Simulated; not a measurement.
# Hf2Zn4, r2SCAN: a self-consistent calculation at fixed positions

Program: an electronic-structure code (development build), plane waves with its own PAW datasets. The cell is strained, with displaced atoms. It was generated, and needn't be a real material.

## Input

Lengths are in Å, energies in eV and positions fractional. Keys for the starting density, mixing and convergence are left out.

```yaml
crystal:
  lattice:
    - [-0.063823, 3.600374, 3.597774]
    - [3.57087, 0.03084, 3.503111]
    - [3.711966, 3.646808, -0.110256]
  atoms:
    - { symbol: Hf, position: [0.011731, 0.00496, 0.987072] }
    - { symbol: Hf, position: [0.260022, 0.240307, 0.252395] }
    - { symbol: Zn, position: [0.632952, 0.628034, 0.610178] }
    - { symbol: Zn, position: [0.117794, 0.624718, 0.632469] }
    - { symbol: Zn, position: [0.634963, 0.635378, 0.11632] }
    - { symbol: Zn, position: [0.627116, 0.110561, 0.623205] }
kpoints:
  mp_grid: { grid: [4, 5, 4], shift: [0.5, 0.5, 0.5] }
magnetization:
  spin_polarized: false
scf:
  occupations: { method: fermi_dirac, width: 0.0121 }
  lower_state_search: "off"
hamiltonian:
  pseudopotentials: { kind: paw }
  xc: r2scan
basis:
  ecutwfc: 500
```

## Result

- Free energy: -44770.1736 eV per cell, -7461.6956 eV per atom (its zero depends on the PAW datasets)
- Energy extrapolated to zero smearing: -44770.1716 eV per cell
- Valence electrons: 100
- k-points at the start of the run: 40
- Spin: not polarised

Electrons near each atom are the smooth valence density's integral over a sphere (radii in Å: Hf 1.40, Zn 1.40). The spheres may overlap, only waves up to 11 Å⁻¹ are summed, and the values aren't ionic charges.

| Atom | Electrons |
|---|---|
| Hf 1 | 23.92 |
| Hf 2 | 23.91 |
| Zn 3 | 11.65 |
| Zn 4 | 11.64 |
| Zn 5 | 11.63 |
| Zn 6 | 11.65 |

Long-wave Fourier components of the smooth valence density, as its integral over the cell times exp(-iG·r), in electrons:

| h k l | d, Å | Re | Im |
|---|---|---|---|
| 0 0 1 | 4.303 | 6.51 | -5.23 |
| 1 0 0 | 4.231 | 6.68 | -7.15 |
| 1 1 1 | 4.133 | 7.09 | 6.37 |
| 0 1 0 | 4.088 | 9.15 | -6.11 |
| 0 1 1 | 3.668 | -0.58 | 0.07 |
| 1 0 1 | 3.607 | 0.54 | 1.71 |
| 1 1 0 | 3.601 | -3.10 | -1.95 |
| 1 0 -1 | 2.645 | 31.4 | -4.32 |
| 1 1 2 | 2.600 | 31.1 | 0.05 |
| 0 1 -1 | 2.553 | 30.5 | -0.73 |
| 1 -1 0 | 2.546 | 30.5 | -2.30 |
| 2 1 1 | 2.544 | 30.4 | -3.33 |
| 1 2 1 | 2.501 | 30.2 | -2.59 |
| 0 1 2 | 2.254 | 23.0 | 25.4 |

This state isn't known to be the ground state.
